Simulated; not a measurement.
# Yb, PBEsol: a self-consistent calculation at fixed positions

Program: an electronic-structure code (development build), plane waves with its own PAW datasets. The cell is a known structure type with other elements put in, at an estimated volume. It was generated, and needn't be a real material.

## Input

Lengths are in Å, energies in eV and positions fractional. Keys for the starting density, mixing and convergence are left out.

```yaml
crystal:
  lattice:
    - [0.0, 2.332897, 2.332897]
    - [2.332897, 0.0, 2.332897]
    - [2.332897, 2.332897, 0.0]
  atoms:
    - { symbol: Yb, position: [0.0, 0.0, 0.0] }
kpoints:
  mp_grid: { grid: [7, 7, 7], shift: [0.0, 0.0, 0.0] }
magnetization:
  spin_polarized: false
scf:
  occupations: { method: methfessel_paxton, width: 0.1039 }
  lower_state_search: "off"
hamiltonian:
  pseudopotentials: { kind: paw }
  xc: pbesol
basis:
  ecutwfc: 420
```

## Result

- Free energy: -13676.3622 eV per cell, -13676.3622 eV per atom (its zero depends on the PAW datasets)
- Energy extrapolated to zero smearing: -13676.3622 eV per cell
- Valence electrons: 24
- k-points at the start of the run: 20
- Spin: not polarised

Electrons near each atom are the smooth valence density's integral over a sphere (radii in Å: Yb 1.40). The spheres may overlap, only waves up to 11 Å⁻¹ are summed, and the values aren't ionic charges.

| Atom | Electrons |
|---|---|
| Yb 1 | 22.22 |

Long-wave Fourier components of the smooth valence density, as its integral over the cell times exp(-iG·r), in electrons:

| h k l | d, Å | Re | Im |
|---|---|---|---|
| 0 0 1 | 2.694 | 15.3 | 0.00 |
| 0 1 0 | 2.694 | 15.3 | 0.00 |
| 1 0 0 | 2.694 | 15.3 | 0.00 |
| 1 1 1 | 2.694 | 15.3 | 0.00 |
| 0 1 1 | 2.333 | 13.8 | 0.00 |
| 1 0 1 | 2.333 | 13.8 | 0.00 |
| 1 1 0 | 2.333 | 13.8 | 0.00 |
| 0 1 -1 | 1.650 | 9.32 | 0.00 |
| 1 0 -1 | 1.650 | 9.32 | 0.00 |
| 1 1 2 | 1.650 | 9.32 | 0.00 |
| 1 -1 0 | 1.650 | 9.32 | 0.00 |
| 1 2 1 | 1.650 | 9.32 | 0.00 |
| 2 1 1 | 1.650 | 9.32 | 0.00 |
| 0 1 2 | 1.407 | 7.05 | 0.00 |

This state isn't known to be the ground state.
